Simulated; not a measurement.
# Sn2Lu2Cu2Hg, HSE06: a self-consistent calculation at fixed positions

Program: an electronic-structure code (development build), plane waves with its own PAW datasets. The cell is a crystal's, with a point defect. It was generated, and needn't be a real material.

## Input

Lengths are in Å, energies in eV and positions fractional. Keys for the starting density, mixing and convergence are left out.

```yaml
crystal:
  lattice:
    - [4.777535, -0.01199, 0.000988]
    - [-2.399151, 4.12979, 0.001279]
    - [0.001541, 0.003194, 7.44431]
  atoms:
    - { symbol: Sn, position: [0.323289, 0.683321, 0.304955] }
    - { symbol: Sn, position: [0.696622, 0.381209, 0.75861] }
    - { symbol: Lu, position: [0.957908, 0.9707, 0.009926] }
    - { symbol: Lu, position: [6.4e-05, 0.009902, 0.495886] }
    - { symbol: Cu, position: [0.312146, 0.630595, 0.703608] }
    - { symbol: Cu, position: [0.650403, 0.310164, 0.187831] }
    - { symbol: Hg, position: [0.359027, 0.743489, 0.982269] }
kpoints:
  mp_grid: { grid: [3, 3, 1], shift: [0, 0, 0] }
magnetization:
  spin_polarized: false
scf:
  occupations: { method: fermi_dirac }
hamiltonian:
  pseudopotentials: { kind: paw }
  xc: hse06
basis:
  ecutwfc: 420
```

## Result

The hybrid ran on the mesh above. Its free energy and density were then corrected to a 4×5×3 mesh, by adding the change that a PBE run showed between the two meshes.

- Free energy: -68585.0336 eV per cell, -9797.8619 eV per atom (its zero depends on the PAW datasets)
- Valence electrons: 136
- k-points at the start of the run: 5
- Spin: not polarised

Electrons near each atom are the smooth valence density's integral over a sphere (radii in Å: Sn 1.40, Lu 1.40, Cu 1.40, Hg 1.40). The spheres may overlap, only waves up to 11 Å⁻¹ are summed, and the values aren't ionic charges.

| Atom | Electrons |
|---|---|
| Sn 1 | 12.52 |
| Sn 2 | 12.34 |
| Lu 3 | 23.04 |
| Lu 4 | 22.76 |
| Cu 5 | 19.08 |
| Cu 6 | 18.44 |
| Hg 7 | 19.34 |

Long-wave Fourier components of the smooth valence density, as its integral over the cell times exp(-iG·r), in electrons:

| h k l | d, Å | Re | Im |
|---|---|---|---|
| 0 0 1 | 7.444 | 16.3 | 1.31 |
| 1 -1 0 | 4.143 | 2.08 | 12.6 |
| 1 0 0 | 4.125 | 5.74 | -8.00 |
| 0 1 0 | 4.124 | 9.99 | 16.9 |
| 0 0 2 | 3.722 | 10.6 | -10.9 |
| 1 -1 -1 | 3.620 | 1.33 | -2.92 |
| 1 -1 1 | 3.620 | -21.6 | -1.74 |
| 1 0 1 | 3.609 | 0.28 | 7.39 |
| 0 1 1 | 3.609 | -10.5 | -3.22 |
| 1 0 -1 | 3.607 | -20.6 | 5.37 |
| 0 1 -1 | 3.606 | 12.4 | 16.6 |
| 1 -1 -2 | 2.769 | 46.7 | 7.87 |
| 1 -1 2 | 2.769 | 34.9 | 12.0 |
| 1 0 2 | 2.764 | 46.9 | 0.01 |

This state isn't known to be the ground state.
